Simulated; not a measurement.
# F9Au3, PBE: a self-consistent calculation at fixed positions

Program: an electronic-structure code (development build), plane waves with its own PAW datasets. The cell is a known structure type with other elements put in, then strained and with its atoms displaced. It was generated, and needn't be a real material.

## Input

Lengths are in Å, energies in eV and positions fractional. Keys for the starting density, mixing and convergence are left out.

```yaml
crystal:
  lattice:
    - [3.819113, 6.615124, -0.190042]
    - [-3.805759, 6.607414, -0.11818]
    - [-0.036881, -0.091328, 3.999082]
  atoms:
    - { symbol: F, position: [0.227609, 0.215264, 0.034853] }
    - { symbol: F, position: [0.823432, 0.34968, 0.96912] }
    - { symbol: F, position: [0.589987, 0.197683, 0.992852] }
    - { symbol: F, position: [0.785172, 0.768679, 0.053454] }
    - { symbol: F, position: [0.174159, 0.59184, 0.0126] }
    - { symbol: F, position: [0.408024, 0.807634, 0.976786] }
    - { symbol: F, position: [0.48124, 0.463628, 0.499098] }
    - { symbol: F, position: [0.479261, 0.999431, 0.511248] }
    - { symbol: F, position: [0.998144, 0.478107, 0.496721] }
    - { symbol: Au, position: [0.508467, 0.546554, 0.989185] }
    - { symbol: Au, position: [0.499508, 0.982447, 0.054247] }
    - { symbol: Au, position: [0.007531, 0.523634, 0.980161] }
kpoints:
  mp_grid: { grid: [3, 3, 5], shift: [0.0, 0.0, 0.5] }
magnetization:
  spin_polarized: false
scf:
  occupations: { method: fermi_dirac }
  lower_state_search: "off"
hamiltonian:
  pseudopotentials: { kind: paw }
  xc: pbe
basis:
  ecutwfc: 420
```

## Result

- Free energy: -46700.4527 eV per cell, -3891.7044 eV per atom (its zero depends on the PAW datasets)
- Energy extrapolated to zero smearing: -46700.3778 eV per cell
- Valence electrons: 120
- k-points at the start of the run: 23
- Spin: not polarised

Electrons near each atom are the smooth valence density's integral over a sphere (radii in Å: F 0.96, Au 1.40). The spheres may overlap, only waves up to 11 Å⁻¹ are summed, and the values aren't ionic charges.

| Atom | Electrons |
|---|---|
| F 1 | 6.73 |
| F 2 | 6.62 |
| F 3 | 6.61 |
| F 4 | 6.87 |
| F 5 | 7.09 |
| F 6 | 7.03 |
| F 7 | 6.63 |
| F 8 | 6.79 |
| F 9 | 6.71 |
| Au 10 | 18.25 |
| Au 11 | 18.71 |
| Au 12 | 19.33 |

Long-wave Fourier components of the smooth valence density, as the integral over the cell of the density times exp(-iG·r), in electrons:

| h k l | d, Å | Re | Im |
|---|---|---|---|
| 1 0 0 | 6.607 | -26.1 | -1.52 |
| 1 1 0 | 6.606 | -29.8 | -3.35 |
| 0 1 0 | 6.599 | -25.2 | 4.65 |
| 0 0 1 | 3.995 | 58.4 | -3.17 |
| 2 1 0 | 3.816 | -20.8 | 10.5 |
| 1 -1 0 | 3.812 | -28.3 | 3.38 |
| 1 2 0 | 3.811 | -20.4 | -6.26 |
| 1 1 -1 | 3.491 | -12.7 | -9.95 |
| 1 0 -1 | 3.480 | -8.66 | -2.12 |
| 0 1 -1 | 3.428 | -10.8 | 13.7 |
| 0 1 1 | 3.407 | -8.28 | 0.89 |
| 1 0 1 | 3.361 | -9.23 | 4.28 |
| 1 1 1 | 3.351 | -8.98 | 3.79 |
| 2 0 0 | 3.304 | 41.2 | 1.36 |

This state isn't known to be the ground state.
